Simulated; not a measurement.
# N8C4Pb4, PBE: a self-consistent calculation at fixed positions

Program: an electronic-structure code (development build), plane waves with its own PAW datasets. The cell is a slab in vacuum. It was generated, and needn't be a real material.

## Input

Lengths are in Å, energies in eV and positions fractional. Keys for the starting density, mixing and convergence are left out.

```yaml
crystal:
  lattice:
    - [3.922941, 0.0, 0.0]
    - [0.096972, 5.607337, 0.0]
    - [0.0, 0.0, 27.03061833]
  atoms:
    - { symbol: "N", position: [0.49708, 0.422688, 0.56583254] }
    - { symbol: "N", position: [0.000381, 0.571995, 0.4372527] }
    - { symbol: "N", position: [0.984325, 0.072975, 0.34107179] }
    - { symbol: "N", position: [0.507671, 0.908403, 0.66094585] }
    - { symbol: C, position: [0.488147, 0.615595, 0.54579965] }
    - { symbol: C, position: [0.986721, 0.371596, 0.4554161] }
    - { symbol: C, position: [0.966728, 0.883824, 0.32337085] }
    - { symbol: C, position: [0.500012, 0.104234, 0.68055938] }
    - { symbol: Pb, position: [0.026633, 0.09867, 0.56369733] }
    - { symbol: Pb, position: [0.522054, 0.889482, 0.43938242] }
    - { symbol: Pb, position: [0.510877, 0.387197, 0.33852897] }
    - { symbol: Pb, position: [0.024912, 0.591277, 0.66471226] }
    - { symbol: "N", position: [0.464533, 0.826578, 0.52879321] }
    - { symbol: "N", position: [0.971706, 0.161014, 0.47581192] }
    - { symbol: "N", position: [0.946809, 0.668815, 0.30198661] }
    - { symbol: "N", position: [0.495165, 0.316992, 0.6980134] }
kpoints:
  mp_grid: { grid: [5, 3, 1], shift: [0.5, 0.0, 0.0] }
magnetization:
  spin_polarized: false
scf:
  occupations: { method: fermi_dirac }
hamiltonian:
  pseudopotentials: { kind: paw }
  xc: pbe
basis:
  ecutwfc: 420
efield:
  axis: 3
  dipole_correction: true
```

## Result

- Free energy: -51696.9555 eV per cell, -3231.0597 eV per atom (its zero depends on the PAW datasets)
- Energy extrapolated to zero smearing: -51696.9550 eV per cell
- Valence electrons: 112
- k-points at the start of the run: 8
- Spin: not polarised

Electrons near each atom are the smooth valence density's integral over a sphere (radii in Å: N 1.02, C 1.06, Pb 1.40). The spheres may overlap, only waves up to 11 Å⁻¹ are summed, and the values aren't ionic charges.

| Atom | Electrons |
|---|---|
| N 1 | 5.28 |
| N 2 | 5.23 |
| N 3 | 5.39 |
| N 4 | 5.26 |
| C 5 | 5.17 |
| C 6 | 4.99 |
| C 7 | 5.12 |
| C 8 | 5.09 |
| Pb 9 | 11.82 |
| Pb 10 | 11.81 |
| Pb 11 | 11.76 |
| Pb 12 | 11.75 |
| N 13 | 5.22 |
| N 14 | 5.15 |
| N 15 | 4.98 |
| N 16 | 5.11 |

Long-wave Fourier components of the smooth valence density, as the integral over the cell of the density times exp(-iG·r), in electrons:

| h k l | d, Å | Re | Im |
|---|---|---|---|
| 0 0 1 | 27.031 | -78.6 | 0.73 |
| 0 0 2 | 13.515 | 12.4 | -0.41 |
| 0 0 3 | 9.010 | 23.6 | -0.39 |
| 0 0 4 | 6.758 | -8.72 | 0.32 |
| 0 1 0 | 5.607 | 0.41 | -0.20 |
| 0 1 1 | 5.490 | -3.94 | -0.34 |
| 0 1 -1 | 5.490 | -5.52 | 0.19 |
| 0 0 5 | 5.406 | -20.5 | 0.72 |
| 0 1 2 | 5.179 | 12.1 | 0.85 |
| 0 1 -2 | 5.179 | 11.9 | 0.47 |
| 0 1 3 | 4.761 | -10.6 | -0.72 |
| 0 1 -3 | 4.761 | -14.2 | -1.37 |
| 0 0 6 | 4.505 | 20.2 | -1.15 |
| 0 1 4 | 4.315 | -5.31 | 0.01 |

This state isn't known to be the ground state.
